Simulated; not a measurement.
# Co11Be2Te, a composed functional: a self-consistent calculation at fixed positions

Program: an electronic-structure code (development build), plane waves with its own PAW datasets. The system is an isolated atom, molecule or cluster in a periodic box.

## Input

Lengths are in Å, energies in eV and positions fractional. Keys for the starting density, mixing and convergence are left out.

```yaml
crystal:
  lattice:
    - [11.37471, 0.0, 0.0]
    - [0.0, 11.37471, 0.0]
    - [0.0, 0.0, 11.37471]
  atoms:
    - { symbol: Co, position: [0.674652693, 0.497764446, 0.325347307] }
    - { symbol: Co, position: [0.5, 0.323111752, 0.323111752] }
    - { symbol: Co, position: [0.676888248, 0.323111752, 0.5] }
    - { symbol: Co, position: [0.325347307, 0.497764446, 0.674652693] }
    - { symbol: Co, position: [0.323111752, 0.323111752, 0.5] }
    - { symbol: Co, position: [0.327582861, 0.672417139, 0.5] }
    - { symbol: Co, position: [0.672417139, 0.672417139, 0.5] }
    - { symbol: Co, position: [0.5, 0.5, 0.5] }
    - { symbol: Co, position: [0.5, 0.672417139, 0.672417139] }
    - { symbol: Co, position: [0.5, 0.672417139, 0.327582861] }
    - { symbol: Be, position: [0.588723568, 0.583693571, 0.411276432] }
    - { symbol: Be, position: [0.411276432, 0.583693571, 0.588723568] }
    - { symbol: Co, position: [0.5, 0.323111752, 0.676888248] }
    - { symbol: Te, position: [0.5, 0.323111752, 0.5] }
kpoints:
  mp_grid: { grid: [1, 1, 1], shift: [0.0, 0.0, 0.0] }
magnetization:
  spin_polarized: false
scf:
  occupations: { method: gaussian, width: 0.0403 }
  lower_state_search: "off"
hamiltonian:
  pseudopotentials: { kind: paw }
  xc: { exchange: r2scan, correlation: pbesol }
basis:
  ecutwfc: 500
```

## Result

- Free energy: -63629.0473 eV per cell, -4544.9319 eV per atom (its zero depends on the PAW datasets)
- Energy extrapolated to zero smearing: -63629.0219 eV per cell
- Valence electrons: 207
- k-points at the start of the run: 1
- Spin: not polarised

Electrons near each atom are the smooth valence density's integral over a sphere (radii in Å: Co 1.39, Be 1.31, Te 1.40). The spheres may overlap, only waves up to 11 Å⁻¹ are summed, and the values aren't ionic charges.

| Atom | Electrons |
|---|---|
| Co 1 | 16.38 |
| Co 2 | 16.77 |
| Co 3 | 16.77 |
| Co 4 | 16.38 |
| Co 5 | 16.77 |
| Co 6 | 16.31 |
| Co 7 | 16.31 |
| Co 8 | 17.67 |
| Co 9 | 16.31 |
| Co 10 | 16.31 |
| Be 11 | 6.28 |
| Be 12 | 6.28 |
| Co 13 | 16.77 |
| Te 14 | 16.43 |

Long-wave Fourier components of the smooth valence density, as its integral over the cell times exp(-iG·r), in electrons:

| h k l | d, Å | Re | Im |
|---|---|---|---|
| 0 0 1 | 11.375 | -147 | 0.00 |
| 0 1 0 | 11.375 | -120 | -13.2 |
| 1 0 0 | 11.375 | -147 | 0.00 |
| 0 1 1 | 8.043 | 83.3 | 11.7 |
| 0 1 -1 | 8.043 | 83.3 | 11.7 |
| 1 0 1 | 8.043 | 126 | 0.00 |
| 1 0 -1 | 8.043 | 73.0 | 0.00 |
| 1 1 0 | 8.043 | 83.3 | 11.7 |
| 1 -1 0 | 8.043 | 83.3 | -11.7 |
| 1 1 1 | 6.567 | -83.0 | -10.4 |
| 1 1 -1 | 6.567 | -31.4 | -10.5 |
| 1 -1 1 | 6.567 | -83.0 | 10.4 |
| 1 -1 -1 | 6.567 | -31.4 | 10.5 |
| 0 0 2 | 5.687 | 38.3 | 0.00 |

This state isn't known to be the ground state.
